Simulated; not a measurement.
# Sr4Pd4In2, r2SCAN: a self-consistent calculation at fixed positions

Program: an electronic-structure code (development build), plane waves with its own PAW datasets. The cell matches entry 7222639 of the Crystallography Open Database, at 1.036 times its volume per atom.

## Input

Lengths are in Å, energies in eV and positions fractional. Keys for the starting density, mixing and convergence are left out.

```yaml
crystal:
  lattice:
    - [0.0, 6.106349, 0.0]
    - [5.305491, -3.053174, 0.0]
    - [1.987584, 0.0, -8.165782]
  atoms:
    - { symbol: Sr, position: [0.49104, 0.70288, 0.64786] }
    - { symbol: Sr, position: [0.78816, 0.29712, 0.85214] }
    - { symbol: Sr, position: [0.50896, 0.29712, 0.35214] }
    - { symbol: Sr, position: [0.21184, 0.70288, 0.14786] }
    - { symbol: Pd, position: [0.2688, 0.26626, 0.99699] }
    - { symbol: Pd, position: [0.00254, 0.73374, 0.50301] }
    - { symbol: Pd, position: [0.7312, 0.73374, 0.00301] }
    - { symbol: Pd, position: [0.99746, 0.26626, 0.49699] }
    - { symbol: In, position: [0.1345, 0.0, 0.75] }
    - { symbol: In, position: [0.8655, 0.0, 0.25] }
kpoints:
  mp_grid: { grid: [4, 4, 3], shift: [0.0, 0.0, 0.5] }
magnetization:
  spin_polarized: false
scf:
  occupations: { method: fermi_dirac }
  lower_state_search: "off"
hamiltonian:
  pseudopotentials: { kind: paw }
  xc: r2scan
basis:
  ecutwfc: 500
```

## Result

- Free energy: -53394.1916 eV per cell, -5339.4192 eV per atom (its zero depends on the PAW datasets)
- Energy extrapolated to zero smearing: -53394.1105 eV per cell
- Valence electrons: 138
- k-points at the start of the run: 17
- Spin: not polarised

Electrons near each atom are the smooth valence density's integral over a sphere (radii in Å: Sr 1.40, Pd 1.40, In 1.40). The spheres may overlap, only waves up to 11 Å⁻¹ are summed, and the values aren't ionic charges.

| Atom | Electrons |
|---|---|
| Sr 1 | 8.02 |
| Sr 2 | 8.02 |
| Sr 3 | 8.02 |
| Sr 4 | 8.02 |
| Pd 5 | 17.26 |
| Pd 6 | 17.26 |
| Pd 7 | 17.26 |
| Pd 8 | 17.26 |
| In 9 | 11.54 |
| In 10 | 11.54 |

Long-wave Fourier components of the smooth valence density, as its integral over the cell times exp(-iG·r), in electrons:

| h k l | d, Å | Re | Im |
|---|---|---|---|
| 1 -1 0 | 5.254 | 30.5 | 0.00 |
| 1 0 0 | 5.254 | 30.5 | 0.00 |
| 0 1 0 | 5.155 | 6.30 | 0.00 |
| 1 -1 -1 | 4.683 | 17.7 | 0.00 |
| 1 0 1 | 4.683 | -17.7 | 0.00 |
| 1 0 -1 | 4.194 | -28.5 | 0.00 |
| 1 -1 1 | 4.194 | 28.5 | 0.00 |
| 0 0 2 | 4.083 | 30.6 | 0.00 |
| 0 1 2 | 3.648 | 1.47 | 0.00 |
| 1 0 2 | 3.430 | 4.22 | 0.00 |
| 1 -1 -2 | 3.430 | 4.22 | 0.00 |
| 2 -1 0 | 3.053 | -11.7 | 0.00 |
| 1 0 -2 | 3.051 | 21.2 | 0.00 |
| 1 -1 2 | 3.051 | 21.2 | 0.00 |

This state isn't known to be the ground state.
